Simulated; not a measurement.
# SrFe2P2, PBE: a self-consistent calculation at fixed positions

Program: an electronic-structure code (development build), plane waves with its own PAW datasets. The cell is disordered. It was generated, and needn't be a real material.

## Input

Lengths are in Å, energies in eV and positions fractional. Keys for the starting density, mixing and convergence are left out.

```yaml
crystal:
  lattice:
    - [5.413333, -0.71726, -0.001486]
    - [-0.335048, 4.092069, 1.3011]
    - [-0.395176, 0.467674, 4.556876]
  atoms:
    - { symbol: Sr, position: [0.889486, 0.352918, 0.131165] }
    - { symbol: Fe, position: [0.188978, 0.872016, 0.589774] }
    - { symbol: Fe, position: [0.649232, 0.94921, 0.752501] }
    - { symbol: P, position: [0.489246, 0.766932, 0.289725] }
    - { symbol: P, position: [0.369513, 0.34061, 0.786902] }
kpoints:
  mp_grid: { grid: [4, 5, 4], shift: [0.0, 0.0, 0.0] }
magnetization:
  spin_polarized: false
scf:
  occupations: { method: fermi_dirac }
  lower_state_search: "off"
hamiltonian:
  pseudopotentials: { kind: paw }
  xc: pbe
basis:
  ecutwfc: 420
```

## Result

- Free energy: -14014.0843 eV per cell, -2802.8169 eV per atom (its zero depends on the PAW datasets)
- Energy extrapolated to zero smearing: -14013.9140 eV per cell
- Valence electrons: 52
- k-points at the start of the run: 42
- Spin: not polarised

Electrons near each atom are the smooth valence density's integral over a sphere (radii in Å: Sr 1.40, Fe 1.40, P 1.39). The spheres may overlap, only waves up to 11 Å⁻¹ are summed, and the values aren't ionic charges.

| Atom | Electrons |
|---|---|
| Sr 1 | 8.19 |
| Fe 2 | 15.49 |
| Fe 3 | 15.55 |
| P 4 | 4.52 |
| P 5 | 4.51 |

Long-wave Fourier components of the smooth valence density, as its integral over the cell times exp(-iG·r), in electrons:

| h k l | d, Å | Re | Im |
|---|---|---|---|
| 1 0 0 | 5.347 | -3.45 | 0.20 |
| 0 0 1 | 4.208 | -6.72 | 15.8 |
| 0 1 0 | 3.879 | 16.5 | 9.00 |
| 0 1 1 | 3.656 | -17.7 | 5.82 |
| 1 -1 0 | 3.445 | -12.2 | 3.55 |
| 1 0 -1 | 3.338 | -1.11 | 18.6 |
| 1 -1 -1 | 3.317 | 3.58 | 9.95 |
| 1 0 1 | 3.276 | -0.97 | 4.56 |
| 1 1 0 | 2.904 | 0.95 | -2.21 |
| 1 1 1 | 2.788 | -18.6 | -2.55 |
| 2 0 0 | 2.674 | -9.00 | -12.2 |
| 0 1 -1 | 2.418 | 0.02 | -22.2 |
| 2 -1 0 | 2.411 | -19.1 | -10.5 |
| 2 -1 -1 | 2.377 | -0.38 | 8.00 |

This state isn't known to be the ground state.
